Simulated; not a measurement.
# Ce2Ge2Os2, HSE06: a self-consistent calculation at fixed positions

Program: an electronic-structure code (development build), plane waves with its own PAW datasets. The cell is a known structure type with other elements put in, then strained and with its atoms displaced. It was generated, and needn't be a real material.

## Input

Lengths are in Å, energies in eV and positions fractional. Keys for the starting density, mixing and convergence are left out.

```yaml
crystal:
  lattice:
    - [4.135675, -0.065074, 0.029819]
    - [-0.065074, 4.497592, -0.005341]
    - [0.049779, -0.008917, 7.123707]
  atoms:
    - { symbol: Ce, position: [0.246505, 0.242976, 0.67085] }
    - { symbol: Ce, position: [0.761658, 0.748562, 0.316788] }
    - { symbol: Ge, position: [0.226256, 0.234846, 0.183739] }
    - { symbol: Ge, position: [0.743747, 0.751282, 0.816205] }
    - { symbol: Os, position: [0.737879, 0.232828, 0.992125] }
    - { symbol: Os, position: [0.289036, 0.748301, 0.011466] }
kpoints:
  mp_grid: { grid: [3, 2, 2], shift: [0, 0, 0] }
magnetization:
  spin_polarized: false
scf:
  occupations: { method: gaussian, width: 0.1476 }
hamiltonian:
  pseudopotentials: { kind: paw }
  xc: hse06
basis:
  ecutwfc: 420
```

## Result

The hybrid ran on the mesh above. Its free energy and density were then corrected to a 4×4×3 mesh, by adding the change that a PBE run showed between the two meshes.

- Free energy: -44522.4330 eV per cell, -7420.4055 eV per atom (its zero depends on the PAW datasets)
- Valence electrons: 84
- k-points at the start of the run: 8
- Spin: not polarised

Electrons near each atom are the smooth valence density's integral over a sphere (radii in Å: Ce 1.40, Ge 1.40, Os 1.40). The spheres may overlap, only waves up to 11 Å⁻¹ are summed, and the values aren't ionic charges.

| Atom | Electrons |
|---|---|
| Ce 1 | 9.24 |
| Ce 2 | 9.25 |
| Ge 3 | 13.35 |
| Ge 4 | 13.36 |
| Os 5 | 14.98 |
| Os 6 | 15.00 |

Long-wave Fourier components of the smooth valence density, as its integral over the cell times exp(-iG·r), in electrons:

| h k l | d, Å | Re | Im |
|---|---|---|---|
| 0 0 1 | 7.123 | 30.6 | -0.66 |
| 0 1 0 | 4.496 | 2.70 | 0.12 |
| 1 0 0 | 4.134 | -1.86 | 0.45 |
| 0 1 -1 | 3.806 | 8.63 | 1.04 |
| 0 1 1 | 3.798 | -5.81 | 0.01 |
| 1 0 1 | 3.598 | -13.3 | -1.21 |
| 0 0 2 | 3.562 | -0.56 | -1.07 |
| 1 0 -1 | 3.554 | 6.95 | 2.69 |
| 1 -1 0 | 3.090 | 10.4 | 3.25 |
| 1 1 0 | 2.998 | -10.1 | -3.13 |
| 1 -1 1 | 2.847 | -12.9 | 3.10 |
| 1 -1 -1 | 2.822 | -12.7 | 2.97 |
| 0 1 -2 | 2.795 | 17.7 | 0.14 |
| 0 1 2 | 2.789 | -17.4 | -1.17 |

This state isn't known to be the ground state.
